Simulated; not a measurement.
# HfCo2Sn, a composed functional: a self-consistent calculation at fixed positions

Program: an electronic-structure code (development build), plane waves with its own PAW datasets. The cell is strained, with displaced atoms. It was generated, and needn't be a real material.

## Input

Lengths are in Å, energies in eV and positions fractional. Keys for the starting density, mixing and convergence are left out.

```yaml
crystal:
  lattice:
    - [0.034721, 3.108095, 3.128459]
    - [3.14893, 0.002888, 3.160292]
    - [3.143343, 3.134341, 0.008475]
  atoms:
    - { symbol: Hf, position: [0.978831, 0.008724, 0.013348] }
    - { symbol: Co, position: [0.231303, 0.248967, 0.259396] }
    - { symbol: Co, position: [0.773703, 0.724826, 0.741548] }
    - { symbol: Sn, position: [0.496382, 0.495245, 0.512931] }
kpoints:
  mp_grid: { grid: [3, 3, 3], shift: [0, 0, 0] }
magnetization:
  spin_polarized: false
scf:
  occupations: { method: fermi_dirac, width: 0.0889 }
hamiltonian:
  pseudopotentials: { kind: paw }
  xc: { preset: r2scan0, exx: 0.054 }
basis:
  ecutwfc: 500
```

## Result

The hybrid ran on the mesh above. Its free energy and density were then corrected to a 5×5×5 mesh, by adding the change that an r2SCAN run showed between the two meshes.

- Free energy: -32032.9236 eV per cell, -8008.2309 eV per atom (its zero depends on the PAW datasets)
- Valence electrons: 74
- k-points at the start of the run: 14
- Spin: not polarised

Electrons near each atom are the smooth valence density's integral over a sphere (radii in Å: Hf 1.40, Co 1.39, Sn 1.40). The spheres may overlap, only waves up to 11 Å⁻¹ are summed, and the values aren't ionic charges.

| Atom | Electrons |
|---|---|
| Hf 1 | 24.06 |
| Co 2 | 16.90 |
| Co 3 | 16.92 |
| Sn 4 | 12.47 |

Long-wave Fourier components of the smooth valence density, as the integral over the cell of the density times exp(-iG·r), in electrons:

| h k l | d, Å | Re | Im |
|---|---|---|---|
| 1 1 1 | 3.631 | 9.92 | 0.15 |
| 0 1 0 | 3.627 | 7.83 | -1.53 |
| 0 0 1 | 3.618 | 8.36 | -0.86 |
| 1 0 0 | 3.578 | 13.4 | 2.30 |
| 1 1 0 | 3.140 | 0.45 | 0.12 |
| 0 1 1 | 3.128 | 0.53 | -4.98 |
| 1 0 1 | 3.120 | 0.42 | 0.87 |
| 1 2 1 | 2.231 | 40.2 | 2.23 |
| 0 1 -1 | 2.221 | 40.3 | 2.83 |
| 1 1 2 | 2.220 | 40.2 | -0.59 |
| 2 1 1 | 2.205 | 39.8 | 2.66 |
| 1 0 -1 | 2.202 | 39.3 | 3.23 |
| 1 -1 0 | 2.199 | 39.2 | 0.47 |
| 1 2 0 | 1.901 | 6.83 | -0.08 |

This state isn't known to be the ground state. Spin polarisation was switched off, and a magnetic state may lie much lower.
